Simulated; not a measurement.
# Bi4Dy2, PBE: a self-consistent calculation at fixed positions

Program: an electronic-structure code (development build), plane waves with its own PAW datasets. The cell is a known structure type with other elements put in, then strained and with its atoms displaced. It was generated, and needn't be a real material.

## Input

Lengths are in Å, energies in eV and positions fractional. Keys for the starting density, mixing and convergence are left out.

```yaml
crystal:
  lattice:
    - [4.463977, -0.007953, -0.01073]
    - [-0.007953, 4.489299, -0.012627]
    - [-0.022211, -0.026138, 9.17776]
  atoms:
    - { symbol: Bi, position: [0.00908, 0.994026, 0.007586] }
    - { symbol: Bi, position: [0.49732, 0.494346, 0.998714] }
    - { symbol: Bi, position: [0.498188, 0.007224, 0.626871] }
    - { symbol: Bi, position: [0.004064, 0.50195, 0.37519] }
    - { symbol: Dy, position: [0.502378, 0.002201, 0.280452], spin: 5.0 }
    - { symbol: Dy, position: [0.989758, 0.499697, 0.718484], spin: -5.0 }
kpoints:
  mp_grid: { grid: [4, 4, 2], shift: [0.0, 0.5, 0.0] }
magnetization:
  spin_polarized: true
scf:
  occupations: { method: gaussian, width: 0.0229 }
hamiltonian:
  pseudopotentials: { kind: paw }
  xc: pbe
basis:
  ecutwfc: 420
```

## Result

- Free energy: -70799.7082 eV per cell, -11799.9514 eV per atom (its zero depends on the PAW datasets)
- Energy extrapolated to zero smearing: -70799.7066 eV per cell
- Valence electrons: 100
- k-points at the start of the run: 16
- Spin: collinear
- Total spin moment of the cell: about 0.0 μB

Electrons near each atom are the smooth valence density's integral over a sphere (radii in Å: Bi 1.40, Dy 1.40). The spheres may overlap, only waves up to 11 Å⁻¹ are summed, and the values aren't ionic charges. The spin moments are the program's own, from other spheres that don't overlap.

| Atom | Electrons | Spin moment, μB |
|---|---|---|
| Bi 1 | 12.88 | 0.01 |
| Bi 2 | 12.88 | -0.01 |
| Bi 3 | 12.91 | 0.01 |
| Bi 4 | 12.91 | 0.00 |
| Dy 5 | 17.78 | 4.63 |
| Dy 6 | 17.77 | -4.62 |

Long-wave Fourier components of the smooth valence density, as its integral over the cell times exp(-iG·r), in electrons:

| h k l | d, Å | Re | Im |
|---|---|---|---|
| 0 0 1 | 9.178 | 0.87 | -0.45 |
| 0 0 2 | 4.589 | -7.50 | -1.07 |
| 0 1 0 | 4.489 | -0.01 | -0.59 |
| 1 0 0 | 4.464 | -0.05 | 0.02 |
| 0 1 -1 | 4.042 | -0.07 | 15.6 |
| 0 1 1 | 4.024 | 0.46 | -15.0 |
| 1 0 -1 | 4.022 | 0.64 | -14.8 |
| 1 0 1 | 4.007 | -1.07 | 13.4 |
| 0 1 -2 | 3.218 | 0.08 | 8.16 |
| 1 0 -2 | 3.208 | -0.07 | -7.59 |
| 0 1 2 | 3.200 | -0.73 | -7.66 |
| 1 0 2 | 3.192 | 0.59 | 4.41 |
| 1 -1 0 | 3.171 | -26.0 | -2.11 |
| 1 1 0 | 3.160 | -25.9 | 0.38 |

This state isn't known to be the ground state. An open f shell has many self-consistent states, and a run often ends in a higher one.
